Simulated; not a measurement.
# MgLa, r2SCAN: a self-consistent calculation at fixed positions

Program: an electronic-structure code (development build), plane waves with its own PAW datasets. The cell is a known structure type with other elements put in, at an estimated volume. It was generated, and needn't be a real material.

## Input

Lengths are in Å, energies in eV and positions fractional. Keys for the starting density, mixing and convergence are left out.

```yaml
crystal:
  lattice:
    - [3.881027, 0.0, 0.0]
    - [0.0, 3.881027, 0.0]
    - [0.0, 0.0, 3.881027]
  atoms:
    - { symbol: Mg, position: [0.0, 0.0, 0.0] }
    - { symbol: La, position: [0.5, 0.5, 0.5] }
kpoints:
  mp_grid: { grid: [5, 5, 5], shift: [0.0, 0.0, 0.0] }
magnetization:
  spin_polarized: false
scf:
  occupations: { method: fermi_dirac, width: 0.1056 }
  lower_state_search: "off"
hamiltonian:
  pseudopotentials: { kind: paw }
  xc: r2scan
basis:
  ecutwfc: 500
```

## Result

- Free energy: -8191.3481 eV per cell, -4095.6740 eV per atom (its zero depends on the PAW datasets)
- Energy extrapolated to zero smearing: -8191.3164 eV per cell
- Valence electrons: 21
- k-points at the start of the run: 10
- Spin: not polarised

Electrons near each atom are the smooth valence density's integral over a sphere (radii in Å: Mg 1.40, La 1.40). The spheres may overlap, only waves up to 11 Å⁻¹ are summed, and the values aren't ionic charges.

| Atom | Electrons |
|---|---|
| Mg 1 | 8.98 |
| La 2 | 8.22 |

Long-wave Fourier components of the smooth valence density, as its integral over the cell times exp(-iG·r), in electrons:

| h k l | d, Å | Re | Im |
|---|---|---|---|
| 0 0 1 | 3.881 | 2.23 | 0.00 |
| 0 1 0 | 3.881 | 2.23 | 0.00 |
| 1 0 0 | 3.881 | 2.23 | 0.00 |
| 0 1 1 | 2.744 | 10.1 | 0.00 |
| 0 1 -1 | 2.744 | 10.1 | 0.00 |
| 1 0 1 | 2.744 | 10.1 | 0.00 |
| 1 0 -1 | 2.744 | 10.1 | 0.00 |
| 1 1 0 | 2.744 | 10.1 | 0.00 |
| 1 -1 0 | 2.744 | 10.1 | 0.00 |
| 1 1 1 | 2.241 | 3.94 | 0.00 |
| 1 1 -1 | 2.241 | 3.94 | 0.00 |
| 1 -1 1 | 2.241 | 3.94 | 0.00 |
| 1 -1 -1 | 2.241 | 3.94 | 0.00 |
| 0 0 2 | 1.940 | 6.92 | 0.00 |

This state isn't known to be the ground state.
